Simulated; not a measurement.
# Ba3P3Sr3, PBE: a self-consistent calculation at fixed positions

Program: an electronic-structure code (development build), plane waves with its own PAW datasets. The cell is a known structure type with other elements put in, at an estimated volume. It was generated, and needn't be a real material.

## Input

Lengths are in Å, energies in eV and positions fractional. Keys for the starting density, mixing and convergence are left out.

```yaml
crystal:
  lattice:
    - [4.183181, 7.245481, 0.0]
    - [-4.183181, 7.245481, 0.0]
    - [0.0, 0.0, 4.927092]
  atoms:
    - { symbol: Ba, position: [0.58525, 0.41475, 0.5] }
    - { symbol: Ba, position: [0.41475, 0.0, 0.5] }
    - { symbol: Ba, position: [0.0, 0.58525, 0.5] }
    - { symbol: P, position: [0.33333, 0.33334, 0.0] }
    - { symbol: P, position: [0.66667, 0.66666, 0.0] }
    - { symbol: Sr, position: [0.238, 0.762, 0.0] }
    - { symbol: Sr, position: [0.762, 0.0, 0.0] }
    - { symbol: Sr, position: [0.0, 0.238, 0.0] }
    - { symbol: P, position: [0.0, 0.0, 0.5] }
kpoints:
  mp_grid: { grid: [3, 3, 4], shift: [0.0, 0.0, 0.5] }
magnetization:
  spin_polarized: false
scf:
  occupations: { method: fermi_dirac, width: 0.0282 }
  lower_state_search: "off"
hamiltonian:
  pseudopotentials: { kind: paw }
  xc: pbe
basis:
  ecutwfc: 420
```

## Result

- Free energy: -30754.3735 eV per cell, -3417.1526 eV per atom (its zero depends on the PAW datasets)
- Energy extrapolated to zero smearing: -30754.3521 eV per cell
- Valence electrons: 75
- k-points at the start of the run: 6
- Spin: not polarised

Electrons near each atom are the smooth valence density's integral over a sphere (radii in Å: Ba 1.40, P 1.39, Sr 1.40). The spheres may overlap, only waves up to 11 Å⁻¹ are summed, and the values aren't ionic charges.

| Atom | Electrons |
|---|---|
| Ba 1 | 7.38 |
| Ba 2 | 7.38 |
| Ba 3 | 7.38 |
| P 4 | 4.27 |
| P 5 | 4.27 |
| Sr 6 | 8.10 |
| Sr 7 | 8.10 |
| Sr 8 | 8.10 |
| P 9 | 4.36 |

Long-wave Fourier components of the smooth valence density, as its integral over the cell times exp(-iG·r), in electrons:

| h k l | d, Å | Re | Im |
|---|---|---|---|
| 0 1 0 | 7.245 | 3.85 | 0.00 |
| 1 0 0 | 7.245 | 3.85 | 0.00 |
| 1 1 0 | 7.245 | 3.85 | 0.00 |
| 0 0 1 | 4.927 | 5.76 | 0.00 |
| 1 2 0 | 4.183 | -2.53 | 1.34 |
| 1 -1 0 | 4.183 | -2.53 | 1.34 |
| 2 1 0 | 4.183 | -2.53 | -1.34 |
| 0 1 1 | 4.074 | 4.80 | 0.00 |
| 0 1 -1 | 4.074 | 4.80 | 0.00 |
| 1 0 1 | 4.074 | 4.80 | 0.00 |
| 1 0 -1 | 4.074 | 4.80 | 0.00 |
| 1 1 1 | 4.074 | 4.80 | 0.00 |
| 1 1 -1 | 4.074 | 4.80 | 0.00 |
| 0 2 0 | 3.623 | 3.53 | 0.00 |

This state isn't known to be the ground state.
